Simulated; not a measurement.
# Hf2O4, r2SCAN: a self-consistent calculation at fixed positions

Program: an electronic-structure code (development build), plane waves with its own PAW datasets. The cell is a known structure type with other elements put in, at an estimated volume. It was generated, and needn't be a real material.

## Input

Lengths are in Å, energies in eV and positions fractional. Keys for the starting density, mixing and convergence are left out.

```yaml
crystal:
  lattice:
    - [0.0, 3.27956, 3.27956]
    - [3.27956, 0.0, 3.27956]
    - [3.27956, 3.27956, 0.0]
  atoms:
    - { symbol: Hf, position: [0.0, 0.0, 0.0] }
    - { symbol: Hf, position: [0.25, 0.25, 0.25] }
    - { symbol: O, position: [0.625, 0.625, 0.625] }
    - { symbol: O, position: [0.125, 0.625, 0.625] }
    - { symbol: O, position: [0.625, 0.625, 0.125] }
    - { symbol: O, position: [0.625, 0.125, 0.625] }
kpoints:
  mp_grid: { grid: [5, 5, 5], shift: [0.0, 0.0, 0.0] }
magnetization:
  spin_polarized: false
scf:
  occupations: { method: gaussian, width: 0.1862 }
  lower_state_search: "off"
hamiltonian:
  pseudopotentials: { kind: paw }
  xc: r2scan
basis:
  ecutwfc: 500
```

## Result

- Free energy: -33728.5978 eV per cell, -5621.4330 eV per atom (its zero depends on the PAW datasets)
- Energy extrapolated to zero smearing: -33728.5201 eV per cell
- Valence electrons: 76
- k-points at the start of the run: 10
- Spin: not polarised

Electrons near each atom are the smooth valence density's integral over a sphere (radii in Å: Hf 1.40, O 0.95). The spheres may overlap, only waves up to 11 Å⁻¹ are summed, and the values aren't ionic charges.

| Atom | Electrons |
|---|---|
| Hf 1 | 23.83 |
| Hf 2 | 23.83 |
| O 3 | 5.41 |
| O 4 | 5.41 |
| O 5 | 5.41 |
| O 6 | 5.41 |

Long-wave Fourier components of the smooth valence density, as its integral over the cell times exp(-iG·r), in electrons:

| h k l | d, Å | Re | Im |
|---|---|---|---|
| 1 1 1 | 3.787 | 12.6 | 12.6 |
| 0 1 0 | 3.787 | 12.6 | -12.6 |
| 1 0 0 | 3.787 | 12.6 | -12.6 |
| 0 0 1 | 3.787 | 12.6 | -12.6 |
| 1 1 2 | 2.319 | 28.4 | 0.00 |
| 1 2 1 | 2.319 | 28.4 | 0.00 |
| 1 -1 0 | 2.319 | 28.4 | 0.00 |
| 2 1 1 | 2.319 | 28.4 | 0.00 |
| 0 1 -1 | 2.319 | 28.4 | 0.00 |
| 1 0 -1 | 2.319 | 28.4 | 0.00 |
| 1 2 2 | 1.978 | 16.1 | -16.1 |
| 1 -1 1 | 1.978 | 16.1 | -16.1 |
| 1 -1 -1 | 1.978 | 16.1 | 16.1 |
| 2 1 2 | 1.978 | 16.1 | -16.1 |

This state isn't known to be the ground state.
